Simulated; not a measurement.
# EuScS2, r2SCAN0: a self-consistent calculation at fixed positions

Program: an electronic-structure code (development build), plane waves with its own PAW datasets. The cell is a known structure type with other elements put in, then strained and with its atoms displaced. It was generated, and needn't be a real material.

## Input

Lengths are in Å, energies in eV and positions fractional. Keys for the starting density, mixing and convergence are left out.

```yaml
crystal:
  lattice:
    - [3.80202, 0.105365, 0.099421]
    - [-1.809761, 3.120394, -0.10998]
    - [0.128056, -2.247599, 6.870623]
  atoms:
    - { symbol: Eu, position: [0.002868, 0.997329, 0.995303], spin: 7.0 }
    - { symbol: Sc, position: [0.477022, 0.981988, 0.502385] }
    - { symbol: S, position: [0.227212, 0.464968, 0.701313] }
    - { symbol: S, position: [0.777776, 0.54824, 0.299477] }
kpoints:
  mp_grid: { grid: [5, 6, 3], shift: [0, 0, 0] }
magnetization:
  spin_polarized: true
scf:
  occupations: { method: fermi_dirac, width: 0.0507 }
hamiltonian:
  pseudopotentials: { kind: paw }
  xc: r2scan0
basis:
  ecutwfc: 500
```

## Result

- Free energy: -12737.5660 eV per cell, -3184.3915 eV per atom (its zero depends on the PAW datasets)
- Energy extrapolated to zero smearing: -12737.5655 eV per cell
- Valence electrons: 40
- k-points at the start of the run: 46
- Spin: collinear
- Total spin moment of the cell: about 7.6 μB

Electrons near each atom are the smooth valence density's integral over a sphere (radii in Å: Eu 1.40, Sc 1.40, S 1.32). The spheres may overlap, only waves up to 11 Å⁻¹ are summed, and the values aren't ionic charges. The spin moments are the program's own, from other spheres that don't overlap.

| Atom | Electrons | Spin moment, μB |
|---|---|---|
| Eu 1 | 14.95 | 6.96 |
| Sc 2 | 9.63 | 0.08 |
| S 3 | 5.57 | -0.02 |
| S 4 | 5.54 | -0.01 |

Long-wave Fourier components of the smooth valence density, as its integral over the cell times exp(-iG·r), in electrons:

| h k l | d, Å | Re | Im |
|---|---|---|---|
| 0 0 1 | 6.819 | 2.15 | 0.59 |
| 0 0 2 | 3.409 | 12.4 | 0.47 |
| 1 0 0 | 3.312 | 4.94 | -1.19 |
| 1 0 -1 | 3.150 | 10.9 | 0.65 |
| 0 1 -1 | 3.150 | 4.05 | -0.98 |
| 1 -1 0 | 3.105 | 4.27 | -0.54 |
| 1 -1 1 | 3.090 | 10.9 | -0.08 |
| 0 1 0 | 2.991 | 10.8 | 1.10 |
| 1 0 1 | 2.833 | 19.6 | 0.80 |
| 0 1 -2 | 2.743 | 19.0 | 0.29 |
| 1 -1 -1 | 2.620 | 17.8 | -0.19 |
| 1 -1 2 | 2.593 | 5.03 | 0.24 |
| 1 0 -2 | 2.554 | 4.79 | -1.62 |
| 0 1 1 | 2.457 | 4.74 | -0.24 |

This state isn't known to be the ground state.
